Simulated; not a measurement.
# Nd6B2, PBE: a self-consistent calculation at fixed positions

Program: an electronic-structure code (development build), plane waves with its own PAW datasets. The cell is disordered. It was generated, and needn't be a real material.

## Input

Lengths are in Å, energies in eV and positions fractional. Keys for the starting density, mixing and convergence are left out.

```yaml
crystal:
  lattice:
    - [5.397295, 0.037143, -0.205169]
    - [-0.53708, 5.686316, -0.64411]
    - [0.555116, 0.711484, 6.085136]
  atoms:
    - { symbol: Nd, position: [0.868385, 0.592978, 0.078406] }
    - { symbol: Nd, position: [0.358789, 0.640125, 0.33078] }
    - { symbol: Nd, position: [0.581903, 0.03007, 0.000532] }
    - { symbol: Nd, position: [0.007633, 0.891916, 0.659517] }
    - { symbol: Nd, position: [0.269102, 0.381644, 0.778448] }
    - { symbol: Nd, position: [0.780205, 0.351626, 0.529478] }
    - { symbol: B, position: [0.366297, 0.207229, 0.379911] }
    - { symbol: B, position: [0.703794, 0.950783, 0.376631] }
kpoints:
  mp_grid: { grid: [4, 3, 3], shift: [0.0, 0.0, 0.0] }
magnetization:
  spin_polarized: false
scf:
  occupations: { method: fermi_dirac }
  lower_state_search: "off"
hamiltonian:
  pseudopotentials: { kind: paw }
  xc: pbe
basis:
  ecutwfc: 420
```

## Result

- Free energy: -44286.3363 eV per cell, -5535.7920 eV per atom (its zero depends on the PAW datasets)
- Energy extrapolated to zero smearing: -44285.1266 eV per cell
- Valence electrons: 90
- k-points at the start of the run: 19
- Spin: not polarised

Electrons near each atom are the smooth valence density's integral over a sphere (radii in Å: Nd 1.40, B 1.15). The spheres may overlap, only waves up to 11 Å⁻¹ are summed, and the values aren't ionic charges.

| Atom | Electrons |
|---|---|
| Nd 1 | 11.81 |
| Nd 2 | 11.86 |
| Nd 3 | 11.75 |
| Nd 4 | 11.80 |
| Nd 5 | 11.82 |
| Nd 6 | 11.86 |
| B 7 | 2.47 |
| B 8 | 2.63 |

Long-wave Fourier components of the smooth valence density, as its integral over the cell times exp(-iG·r), in electrons:

| h k l | d, Å | Re | Im |
|---|---|---|---|
| 0 0 1 | 6.143 | -3.15 | 3.98 |
| 0 1 0 | 5.728 | -8.56 | 1.48 |
| 1 0 0 | 5.375 | 0.31 | 4.81 |
| 0 1 -1 | 4.190 | -6.62 | -1.83 |
| 0 1 1 | 4.189 | 14.0 | 8.63 |
| 1 0 1 | 4.156 | -0.10 | 13.8 |
| 1 -1 0 | 4.091 | -4.97 | -0.79 |
| 1 0 -1 | 3.943 | -9.61 | -6.81 |
| 1 1 0 | 3.768 | -1.33 | 11.5 |
| 1 -1 1 | 3.471 | -0.32 | 9.30 |
| 1 -1 -1 | 3.343 | -6.59 | -11.2 |
| 1 1 1 | 3.266 | -30.1 | 5.84 |
| 1 1 -1 | 3.160 | -13.9 | 5.14 |
| 0 0 2 | 3.071 | 4.11 | -3.26 |

This state isn't known to be the ground state.
